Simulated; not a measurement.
# Cl2Se2I2, revPBE0: a self-consistent calculation at fixed positions

Program: an electronic-structure code (development build), plane waves with its own PAW datasets. The cell is a known structure type with other elements put in, at an estimated volume. It was generated, and needn't be a real material.

## Input

Lengths are in Å, energies in eV and positions fractional. Keys for the starting density, mixing and convergence are left out.

```yaml
crystal:
  lattice:
    - [7.266385, 0.0, 0.0]
    - [0.392711, 5.725853, 3.773759]
    - [-1.130907, -0.974982, 3.773759]
  atoms:
    - { symbol: Cl, position: [0.75337, 0.51507, 0.61913] }
    - { symbol: Cl, position: [0.24663, 0.48493, 0.38087] }
    - { symbol: Se, position: [0.09445, 0.25352, 0.92048] }
    - { symbol: Se, position: [0.90555, 0.74648, 0.07952] }
    - { symbol: I, position: [0.63647, 0.20036, 0.21804] }
    - { symbol: I, position: [0.36353, 0.79964, 0.78196] }
kpoints:
  mp_grid: { grid: [2, 2, 3], shift: [0, 0, 0] }
magnetization:
  spin_polarized: false
scf:
  occupations: { method: fermi_dirac, width: 0.06 }
hamiltonian:
  pseudopotentials: { kind: paw }
  xc: revpbe0
basis:
  ecutwfc: 420
```

## Result

The hybrid ran on the mesh above. Its free energy and density were then corrected to a 3×3×5 mesh, by adding the change that a revPBE run showed between the two meshes.

- Free energy: -28147.7324 eV per cell, -4691.2887 eV per atom (its zero depends on the PAW datasets)
- Valence electrons: 80
- k-points at the start of the run: 8
- Spin: not polarised

Electrons near each atom are the smooth valence density's integral over a sphere (radii in Å: Cl 1.28, Se 1.40, I 1.40). The spheres may overlap, only waves up to 11 Å⁻¹ are summed, and the values aren't ionic charges.

| Atom | Electrons |
|---|---|
| Cl 1 | 6.00 |
| Cl 2 | 6.00 |
| Se 3 | 14.41 |
| Se 4 | 14.41 |
| I 5 | 14.91 |
| I 6 | 14.91 |

Long-wave Fourier components of the smooth valence density, as its integral over the cell times exp(-iG·r), in electrons:

| h k l | d, Å | Re | Im |
|---|---|---|---|
| 1 0 0 | 6.898 | 4.64 | 0.00 |
| 0 1 0 | 6.488 | -3.33 | 0.00 |
| 1 1 0 | 5.130 | -2.54 | 0.00 |
| 1 -1 0 | 4.404 | -9.08 | 0.00 |
| 1 0 -1 | 3.774 | -3.74 | 0.00 |
| 0 1 1 | 3.774 | -3.75 | 0.00 |
| 0 0 1 | 3.688 | 19.4 | 0.00 |
| 1 -1 -1 | 3.684 | 19.4 | 0.00 |
| 2 0 0 | 3.449 | -2.58 | 0.00 |
| 2 1 0 | 3.257 | -34.6 | 0.00 |
| 0 2 0 | 3.244 | -32.4 | 0.00 |
| 1 2 0 | 3.124 | 4.36 | 0.00 |
| 1 1 1 | 3.032 | 21.9 | 0.00 |
| 2 0 -1 | 3.030 | 21.9 | 0.00 |

This state isn't known to be the ground state.
